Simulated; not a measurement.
# Fe4Cl8, r2SCAN: a self-consistent calculation at fixed positions

Program: an electronic-structure code (development build), plane waves with its own PAW datasets. The cell is a known structure type with other elements put in, at an estimated volume. It was generated, and needn't be a real material.

## Input

Lengths are in Å, energies in eV and positions fractional. Keys for the starting density, mixing and convergence are left out.

```yaml
crystal:
  lattice:
    - [3.767726, 0.0, 0.0]
    - [0.0, 6.605882, 0.0]
    - [0.0, 0.0, 10.87795]
  atoms:
    - { symbol: Fe, position: [0.0, 0.25, 0.0], spin: 4.0 }
    - { symbol: Fe, position: [0.0, 0.75, 0.0], spin: 4.0 }
    - { symbol: Fe, position: [0.5, 0.0, 0.5], spin: 4.0 }
    - { symbol: Fe, position: [0.5, 0.5, 0.5], spin: 4.0 }
    - { symbol: Cl, position: [0.173, 0.0, 0.132], spin: 0.0 }
    - { symbol: Cl, position: [0.173, 0.5, 0.132], spin: 0.0 }
    - { symbol: Cl, position: [0.327, 0.25, 0.632], spin: 0.0 }
    - { symbol: Cl, position: [0.327, 0.75, 0.632], spin: 0.0 }
    - { symbol: Cl, position: [0.673, 0.25, 0.368], spin: 0.0 }
    - { symbol: Cl, position: [0.673, 0.75, 0.368], spin: 0.0 }
    - { symbol: Cl, position: [0.827, 0.0, 0.868], spin: 0.0 }
    - { symbol: Cl, position: [0.827, 0.5, 0.868], spin: 0.0 }
kpoints:
  mp_grid: { grid: [5, 3, 2], shift: [0.0, 0.0, 0.5] }
magnetization:
  spin_polarized: true
scf:
  occupations: { method: fermi_dirac }
hamiltonian:
  pseudopotentials: { kind: paw }
  xc: r2scan
basis:
  ecutwfc: 500
```

## Result

- Free energy: -26622.5703 eV per cell, -2218.5475 eV per atom (its zero depends on the PAW datasets)
- Energy extrapolated to zero smearing: -26622.5454 eV per cell
- Valence electrons: 120
- k-points at the start of the run: 6
- Spin: collinear
- Total spin moment of the cell: about 16.0 μB

Electrons near each atom are the smooth valence density's integral over a sphere (radii in Å: Fe 1.40, Cl 1.28). The spheres may overlap, only waves up to 11 Å⁻¹ are summed, and the values aren't ionic charges. The spin moments are the program's own, from other spheres that don't overlap.

| Atom | Electrons | Spin moment, μB |
|---|---|---|
| Fe 1 | 15.38 | 3.44 |
| Fe 2 | 15.38 | 3.44 |
| Fe 3 | 15.38 | 3.44 |
| Fe 4 | 15.38 | 3.44 |
| Cl 5 | 6.32 | 0.14 |
| Cl 6 | 6.32 | 0.14 |
| Cl 7 | 6.32 | 0.14 |
| Cl 8 | 6.32 | 0.14 |
| Cl 9 | 6.32 | 0.14 |
| Cl 10 | 6.32 | 0.14 |
| Cl 11 | 6.32 | 0.14 |
| Cl 12 | 6.32 | 0.14 |

Long-wave Fourier components of the smooth valence density, as the integral over the cell of the density times exp(-iG·r), in electrons:

| h k l | d, Å | Re | Im |
|---|---|---|---|
| 0 0 2 | 5.439 | 52.1 | 0.00 |
| 1 0 1 | 3.560 | 59.8 | 0.00 |
| 1 0 -1 | 3.560 | 59.8 | 0.00 |
| 0 2 1 | 3.160 | -25.8 | 0.00 |
| 0 2 -1 | 3.160 | -25.8 | 0.00 |
| 1 0 2 | 3.097 | -25.7 | 0.00 |
| 1 0 -2 | 3.097 | 25.7 | 0.00 |
| 0 0 4 | 2.720 | 19.1 | 0.00 |
| 1 0 3 | 2.613 | 33.4 | 0.00 |
| 1 0 -3 | 2.613 | 33.4 | 0.00 |
| 1 2 0 | 2.484 | -30.8 | 0.00 |
| 1 -2 0 | 2.484 | -30.8 | 0.00 |
| 0 2 3 | 2.442 | -55.3 | 0.00 |
| 0 2 -3 | 2.442 | -55.3 | 0.00 |

This state isn't known to be the ground state.
